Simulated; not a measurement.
# GaRu, PBE with spin-orbit coupling: a self-consistent calculation at fixed positions

Program: an electronic-structure code (development build), plane waves with its own PAW datasets. The cell is a known structure type with other elements put in, at an estimated volume. It was generated, and needn't be a real material.

## Input

Lengths are in Å, energies in eV and positions fractional. Keys for the starting density, mixing and convergence are left out.

```yaml
crystal:
  lattice:
    - [3.00078498, 0.0, 0.0]
    - [0.0, 3.00078498, 0.0]
    - [0.0, 0.0, 3.00078498]
  atoms:
    - { symbol: Ga, position: [0.5, 0.5, 0.5] }
    - { symbol: Ru, position: [0.0, 0.0, 0.0], spin: 2, spin_axis: [0.0, 0.0, 1.0] }
kpoints:
  mp_grid: { grid: [6, 6, 6], shift: [0.5, 0.5, 0.5] }
magnetization:
  noncollinear: true
  spin_orbit: true
scf:
  occupations: { method: cold, width: 0.1714 }
hamiltonian:
  pseudopotentials: { kind: paw_fr }
  xc: pbe
basis:
  ecutwfc: 420
```

## Result

- Free energy: -9663.8986 eV per cell, -4831.9493 eV per atom (its zero depends on the PAW datasets)
- Energy extrapolated to zero smearing: -9663.8964 eV per cell
- Valence electrons: 29
- k-points at the start of the run: 18
- Spin: spinor wavefunctions
- Total spin moment of the cell: about (0.0, 0.0, 0.0) μB

Electrons near each atom are the smooth valence density's integral over a sphere (radii in Å: Ga 1.40, Ru 1.40). The spheres may overlap, only waves up to 11 Å⁻¹ are summed, and the values aren't ionic charges. The spin moments are the program's own, under a smooth weight round each atom that overlaps its neighbours', so an atom can show some of a neighbour's spin and they needn't add up to the total.

| Atom | Electrons | Spin moment (x, y, z), μB |
|---|---|---|
| Ga 1 | 12.55 | 0.00, 0.00, 0.00 |
| Ru 2 | 15.43 | 0.00, 0.00, 0.02 |

Long-wave Fourier components of the smooth valence density, as its integral over the cell times exp(-iG·r), in electrons:

| h k l | d, Å | Re | Im |
|---|---|---|---|
| 0 0 1 | 3.001 | 0.61 | 0.00 |
| 0 1 0 | 3.001 | 0.61 | 0.00 |
| 1 0 0 | 3.001 | 0.61 | 0.00 |
| 0 1 1 | 2.122 | 13.6 | 0.00 |
| 0 1 -1 | 2.122 | 13.6 | 0.00 |
| 1 0 1 | 2.122 | 13.6 | 0.00 |
| 1 0 -1 | 2.122 | 13.6 | 0.00 |
| 1 1 0 | 2.122 | 13.6 | 0.00 |
| 1 -1 0 | 2.122 | 13.6 | 0.00 |
| 1 1 1 | 1.732 | -1.72 | 0.00 |
| 1 1 -1 | 1.732 | -1.72 | 0.00 |
| 1 -1 1 | 1.732 | -1.72 | 0.00 |
| 1 -1 -1 | 1.732 | -1.72 | 0.00 |
| 0 0 2 | 1.500 | 8.43 | 0.00 |

This state isn't known to be the ground state.
